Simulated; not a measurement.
# NiHoSi2, PBE: a self-consistent calculation at fixed positions

Program: an electronic-structure code (development build), plane waves with its own PAW datasets. The cell is a crystal's, with a point defect. It was generated, and needn't be a real material.

## Input

Lengths are in Å, energies in eV and positions fractional. Keys for the starting density, mixing and convergence are left out.

```yaml
crystal:
  lattice:
    - [0.048308, 3.945301, 0.05035]
    - [4.11247, 0.048308, -0.02727]
    - [2.113375, 1.935899, -4.810377]
  atoms:
    - { symbol: Ni, position: [0.195634, 0.722656, 0.533489] }
    - { symbol: Ho, position: [0.994517, 0.03552, 0.971147] }
    - { symbol: Si, position: [0.389071, 0.399401, 0.211809] }
    - { symbol: Si, position: [0.683287, 0.64249, 0.778613] }
kpoints:
  mp_grid: { grid: [5, 5, 4], shift: [0.0, 0.0, 0.0] }
magnetization:
  spin_polarized: false
scf:
  occupations: { method: fermi_dirac }
  lower_state_search: "off"
hamiltonian:
  pseudopotentials: { kind: paw }
  xc: pbe
basis:
  ecutwfc: 420
```

## Result

- Free energy: -18428.6958 eV per cell, -4607.1739 eV per atom (its zero depends on the PAW datasets)
- Energy extrapolated to zero smearing: -18428.3558 eV per cell
- Valence electrons: 47
- k-points at the start of the run: 51
- Spin: not polarised

Electrons near each atom are the smooth valence density's integral over a sphere (radii in Å: Ni 1.38, Ho 1.40, Si 1.40). The spheres may overlap, only waves up to 11 Å⁻¹ are summed, and the values aren't ionic charges.

| Atom | Electrons |
|---|---|
| Ni 1 | 17.84 |
| Ho 2 | 18.99 |
| Si 3 | 3.43 |
| Si 4 | 4.05 |

Long-wave Fourier components of the smooth valence density, as the integral over the cell of the density times exp(-iG·r), in electrons:

| h k l | d, Å | Re | Im |
|---|---|---|---|
| 0 0 1 | 4.820 | 2.35 | 6.53 |
| 0 1 1 | 3.801 | 11.9 | -15.3 |
| 0 1 0 | 3.763 | 9.90 | 11.6 |
| 1 0 0 | 3.683 | 18.3 | -12.9 |
| 1 0 1 | 3.618 | 9.86 | 18.5 |
| 1 1 1 | 2.881 | 2.10 | -4.74 |
| 1 -1 0 | 2.812 | 1.18 | 0.81 |
| 0 1 2 | 2.549 | 15.3 | 13.6 |
| 1 0 -1 | 2.523 | 5.82 | 8.44 |
| 0 1 -1 | 2.515 | 16.0 | -16.1 |
| 1 1 0 | 2.483 | 22.1 | 3.88 |
| 1 1 2 | 2.463 | 24.2 | 3.00 |
| 1 0 2 | 2.461 | 9.82 | -7.57 |
| 1 -1 -1 | 2.459 | 23.0 | 5.45 |

This state isn't known to be the ground state. Spin polarisation was switched off, and a magnetic state may lie much lower.
